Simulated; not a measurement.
# MnNbF6, a composed functional: a self-consistent calculation at fixed positions

Program: an electronic-structure code (development build), plane waves with its own PAW datasets. The cell is strained, with displaced atoms. It was generated, and needn't be a real material.

## Input

Lengths are in Å, energies in eV and positions fractional. Keys for the starting density, mixing and convergence are left out.

```yaml
crystal:
  lattice:
    - [5.179041, -0.100583, -0.002788]
    - [-2.676628, 4.537041, 0.059441]
    - [0.055586, -2.931422, 4.696695]
  atoms:
    - { symbol: Mn, position: [0.486568, 0.998911, 0.508434] }
    - { symbol: Nb, position: [0.004095, 0.98868, 0.994446] }
    - { symbol: F, position: [0.366177, 0.495192, 0.244129] }
    - { symbol: F, position: [0.761714, 0.091795, 0.210941] }
    - { symbol: F, position: [0.170583, 0.944502, 0.268447] }
    - { symbol: F, position: [0.631271, 0.470385, 0.741194] }
    - { symbol: F, position: [0.243688, 0.89483, 0.73703] }
    - { symbol: F, position: [0.842242, 0.076513, 0.750441] }
kpoints:
  mp_grid: { grid: [3, 3, 2], shift: [0, 0, 0] }
magnetization:
  spin_polarized: false
scf:
  occupations: { method: fermi_dirac, width: 0.1439 }
hamiltonian:
  pseudopotentials: { kind: paw }
  xc: { exchange: pbe, correlation: pbe, exx: { coeff: 0.106 } }
basis:
  ecutwfc: 420
```

## Result

The hybrid ran on the mesh above. Its free energy and density were then corrected to a 4×5×4 mesh, by adding the change that a PBE run showed between the two meshes.

- Free energy: -13303.4502 eV per cell, -1662.9313 eV per atom (its zero depends on the PAW datasets)
- Valence electrons: 70
- k-points at the start of the run: 10
- Spin: not polarised

Electrons near each atom are the smooth valence density's integral over a sphere (radii in Å: Mn 1.40, Nb 1.40, F 0.96). The spheres may overlap, only waves up to 11 Å⁻¹ are summed, and the values aren't ionic charges.

| Atom | Electrons |
|---|---|
| Mn 1 | 15.10 |
| Nb 2 | 12.10 |
| F 3 | 6.74 |
| F 4 | 6.80 |
| F 5 | 6.80 |
| F 6 | 6.77 |
| F 7 | 6.82 |
| F 8 | 6.77 |

Long-wave Fourier components of the smooth valence density, as the integral over the cell of the density times exp(-iG·r), in electrons:

| h k l | d, Å | Re | Im |
|---|---|---|---|
| 0 0 1 | 4.734 | -3.05 | 1.20 |
| 1 -1 0 | 4.359 | -0.75 | -2.12 |
| 0 1 -1 | 4.244 | -1.92 | -1.44 |
| 1 0 0 | 4.226 | -4.66 | -1.58 |
| 0 1 0 | 3.835 | 28.6 | -0.98 |
| 1 -1 1 | 3.814 | 26.8 | 0.69 |
| 1 0 -1 | 3.725 | 26.6 | 3.09 |
| 1 -1 -1 | 2.820 | 8.94 | 4.71 |
| 1 0 1 | 2.782 | 9.42 | 2.41 |
| 0 1 -2 | 2.749 | 10.1 | 2.91 |
| 1 -2 1 | 2.633 | 0.53 | 0.65 |
| 2 -1 0 | 2.588 | 0.04 | 1.50 |
| 1 1 -1 | 2.546 | 6.08 | 1.68 |
| 0 1 1 | 2.428 | -4.51 | -0.31 |

This state isn't known to be the ground state. Spin polarisation was switched off, and a magnetic state may lie much lower.
